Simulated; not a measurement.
# PLiS4Zn, a composed functional: a self-consistent calculation at fixed positions

Program: an electronic-structure code (development build), plane waves with its own PAW datasets. The cell is a slab in vacuum. It was generated, and needn't be a real material.

## Input

Lengths are in Å, energies in eV and positions fractional. Keys for the starting density, mixing and convergence are left out.

```yaml
crystal:
  lattice:
    - [10.055198, 0.0, 0.0]
    - [1.593326, -5.527987, 0.0]
    - [0.0, 0.0, 19.28892964]
  atoms:
    - { symbol: P, position: [0.495221, 0.891698, 0.50682656] }
    - { symbol: Li, position: [0.857212, 0.702757, 0.53709058] }
    - { symbol: S, position: [0.952592, 0.427416, 0.44066727] }
    - { symbol: S, position: [0.333727, 0.16725, 0.48596108] }
    - { symbol: S, position: [0.644628, 0.037634, 0.5255126] }
    - { symbol: S, position: [0.039424, 0.897232, 0.55933273] }
    - { symbol: Zn, position: [0.125927, 0.061756, 0.46561088] }
kpoints:
  mp_grid: { grid: [2, 3, 1], shift: [0.5, 0.5, 0.0] }
magnetization:
  spin_polarized: false
scf:
  occupations: { method: fermi_dirac }
  lower_state_search: "off"
hamiltonian:
  pseudopotentials: { kind: paw }
  xc:
    exchange: { pbe: { weight: 1.0, kappa: 0.458, mu: 0.1487 } }
    correlation: pbesol
efield:
  axis: 3
  dipole_correction: true
basis:
  ecutwfc: 420
```

## Result

- Free energy: -7785.3064 eV per cell, -1112.1866 eV per atom (its zero depends on the PAW datasets)
- Energy extrapolated to zero smearing: -7785.1587 eV per cell
- Valence electrons: 44
- k-points at the start of the run: 3
- Spin: not polarised

Electrons near each atom are the smooth valence density's integral over a sphere (radii in Å: P 1.39, Li 1.40, S 1.32, Zn 1.40). The spheres may overlap, only waves up to 11 Å⁻¹ are summed, and the values aren't ionic charges.

| Atom | Electrons |
|---|---|
| P 1 | 4.97 |
| Li 2 | 2.65 |
| S 3 | 4.99 |
| S 4 | 5.43 |
| S 5 | 5.42 |
| S 6 | 5.02 |
| Zn 7 | 11.19 |

Long-wave Fourier components of the smooth valence density, as its integral over the cell times exp(-iG·r), in electrons:

| h k l | d, Å | Re | Im |
|---|---|---|---|
| 0 0 1 | 19.289 | -41.9 | -1.24 |
| 1 0 0 | 9.662 | 9.81 | -6.27 |
| 0 0 2 | 9.645 | 36.2 | 2.40 |
| 1 0 1 | 8.639 | -10.9 | 4.36 |
| 1 0 -1 | 8.639 | -6.71 | 7.91 |
| 1 0 2 | 6.826 | 10.3 | -2.39 |
| 1 0 -2 | 6.826 | 2.03 | -9.08 |
| 0 0 3 | 6.430 | -28.2 | -3.39 |
| 0 1 0 | 5.528 | 18.2 | -3.97 |
| 1 1 0 | 5.499 | -6.58 | -8.12 |
| 1 0 3 | 5.353 | -8.67 | 0.54 |
| 1 0 -3 | 5.353 | 3.32 | 9.66 |
| 0 1 1 | 5.314 | -21.1 | 5.28 |
| 0 1 -1 | 5.314 | -14.3 | 2.50 |

This state isn't known to be the ground state.
